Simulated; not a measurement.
# NdGeS4Li2NaF6P, PBE: a self-consistent calculation at fixed positions

Program: an electronic-structure code (development build), plane waves with its own PAW datasets. The cell is a stack of two films. It was generated, and needn't be a real material.

## Input

Lengths are in Å, energies in eV and positions fractional. Keys for the starting density, mixing and convergence are left out.

```yaml
crystal:
  lattice:
    - [5.321817, 0.220679, -0.017185]
    - [-2.224525, 4.962123, -0.017216]
    - [-0.030148, -0.049385, 9.54571]
  atoms:
    - { symbol: Nd, position: [0.79909, 0.501848, 0.2115] }
    - { symbol: Ge, position: [0.485461, 0.794342, 0.479159] }
    - { symbol: S, position: [0.151205, 0.793923, 0.471427] }
    - { symbol: S, position: [0.730564, 0.993736, 0.286579] }
    - { symbol: S, position: [0.310218, 0.445404, 0.130706] }
    - { symbol: S, position: [0.496031, 0.430874, 0.503188] }
    - { symbol: Li, position: [0.177536, 0.166589, 0.337694] }
    - { symbol: Li, position: [0.450117, 0.885383, 0.048754] }
    - { symbol: Na, position: [0.413974, 0.296302, 0.80317] }
    - { symbol: F, position: [0.980614, 0.047186, 0.706646] }
    - { symbol: F, position: [0.215081, 0.911639, 0.918069] }
    - { symbol: F, position: [0.822234, 0.485893, 0.923068] }
    - { symbol: F, position: [0.605101, 0.661437, 0.712907] }
    - { symbol: F, position: [0.619182, 0.097146, 0.700889] }
    - { symbol: F, position: [0.24448, 0.491702, 0.940615] }
    - { symbol: P, position: [0.747559, 0.93532, 0.620982] }
kpoints:
  mp_grid: { grid: [4, 4, 2], shift: [0.5, 0.0, 0.0] }
magnetization:
  spin_polarized: false
scf:
  occupations: { method: fermi_dirac }
  lower_state_search: "off"
hamiltonian:
  pseudopotentials: { kind: paw }
  xc: pbe
basis:
  ecutwfc: 420
```

## Result

- Free energy: -22733.4516 eV per cell, -1420.8407 eV per atom (its zero depends on the PAW datasets)
- Energy extrapolated to zero smearing: -22733.0977 eV per cell
- Valence electrons: 114
- k-points at the start of the run: 16
- Spin: not polarised

Electrons near each atom are the smooth valence density's integral over a sphere (radii in Å: Nd 1.40, Ge 1.40, S 1.32, Li 1.40, Na 1.40, F 0.96, P 1.39). The spheres may overlap, only waves up to 11 Å⁻¹ are summed, and the values aren't ionic charges.

| Atom | Electrons |
|---|---|
| Nd 1 | 11.49 |
| Ge 2 | 14.89 |
| S 3 | 5.97 |
| S 4 | 5.48 |
| S 5 | 5.42 |
| S 6 | 5.62 |
| Li 7 | 3.16 |
| Li 8 | 3.17 |
| Na 9 | 8.71 |
| F 10 | 6.96 |
| F 11 | 6.68 |
| F 12 | 6.61 |
| F 13 | 6.81 |
| F 14 | 6.92 |
| F 15 | 6.64 |
| P 16 | 9.97 |

Long-wave Fourier components of the smooth valence density, as its integral over the cell times exp(-iG·r), in electrons:

| h k l | d, Å | Re | Im |
|---|---|---|---|
| 0 0 1 | 9.545 | -4.68 | 12.4 |
| 0 1 0 | 5.050 | -5.43 | 8.41 |
| 1 0 0 | 4.946 | -19.6 | 3.42 |
| 0 0 2 | 4.773 | -2.62 | 5.86 |
| 0 1 -1 | 4.482 | -22.0 | -22.8 |
| 1 -1 0 | 4.455 | 3.73 | 2.37 |
| 0 1 1 | 4.446 | -12.1 | -2.04 |
| 1 0 -1 | 4.409 | 9.75 | -0.87 |
| 1 0 1 | 4.374 | 16.2 | -16.0 |
| 1 -1 -1 | 4.037 | -3.35 | -24.0 |
| 1 -1 1 | 4.037 | -3.62 | -5.79 |
| 0 1 -2 | 3.486 | -3.39 | 21.7 |
| 0 1 2 | 3.452 | -3.60 | 16.7 |
| 1 0 -2 | 3.451 | -19.7 | -21.8 |

This state isn't known to be the ground state.
